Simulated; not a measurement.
# Pb2Se2, r2SCAN: a self-consistent calculation at fixed positions

Program: an electronic-structure code (development build), plane waves with its own PAW datasets. The cell is strained, with displaced atoms. It was generated, and needn't be a real material.

## Input

Lengths are in Å, energies in eV and positions fractional. Keys for the starting density, mixing and convergence are left out.

```yaml
crystal:
  lattice:
    - [-3.026619, 6.043737, 3.048555]
    - [2.999152, 0.006846, 3.007396]
    - [3.013633, 3.019193, -0.007635]
  atoms:
    - { symbol: Pb, position: [0.000413, 0.995516, 0.016414] }
    - { symbol: Pb, position: [0.501008, 0.502413, 0.000959] }
    - { symbol: Se, position: [0.243635, 0.762729, 0.493254] }
    - { symbol: Se, position: [0.752883, 0.26231, 0.489832] }
kpoints:
  mp_grid: { grid: [3, 5, 5], shift: [0.5, 0.0, 0.0] }
magnetization:
  spin_polarized: false
scf:
  occupations: { method: gaussian, width: 0.0553 }
  lower_state_search: "off"
hamiltonian:
  pseudopotentials: { kind: paw }
  xc: r2scan
basis:
  ecutwfc: 500
```

## Result

- Free energy: -34800.5585 eV per cell, -8700.1396 eV per atom (its zero depends on the PAW datasets)
- Energy extrapolated to zero smearing: -34800.5585 eV per cell
- Valence electrons: 60
- k-points at the start of the run: 38
- Spin: not polarised

Electrons near each atom are the smooth valence density's integral over a sphere (radii in Å: Pb 1.40, Se 1.40). The spheres may overlap, only waves up to 11 Å⁻¹ are summed, and the values aren't ionic charges.

| Atom | Electrons |
|---|---|
| Pb 1 | 11.89 |
| Pb 2 | 11.87 |
| Se 3 | 15.05 |
| Se 4 | 15.05 |

Long-wave Fourier components of the smooth valence density, as its integral over the cell times exp(-iG·r), in electrons:

| h k l | d, Å | Re | Im |
|---|---|---|---|
| 1 0 0 | 7.000 | 0.87 | 0.05 |
| 1 0 1 | 3.640 | -0.49 | -0.84 |
| 0 1 0 | 3.629 | 0.03 | 0.37 |
| 0 1 1 | 3.628 | -0.31 | -0.46 |
| 2 0 0 | 3.500 | -6.75 | -0.68 |
| 0 0 1 | 3.491 | -6.79 | -2.20 |
| 1 1 1 | 3.479 | -6.81 | -0.55 |
| 1 -1 0 | 3.469 | -6.68 | -2.31 |
| 1 1 0 | 3.021 | 36.9 | -1.47 |
| 2 0 1 | 3.019 | 36.9 | 0.72 |
| 1 -1 -1 | 3.013 | 36.9 | 1.45 |
| 1 0 -1 | 2.780 | -0.85 | 0.73 |
| 2 1 1 | 2.773 | -0.96 | -0.31 |
| 2 -1 0 | 2.762 | -1.21 | -0.37 |

This state isn't known to be the ground state.
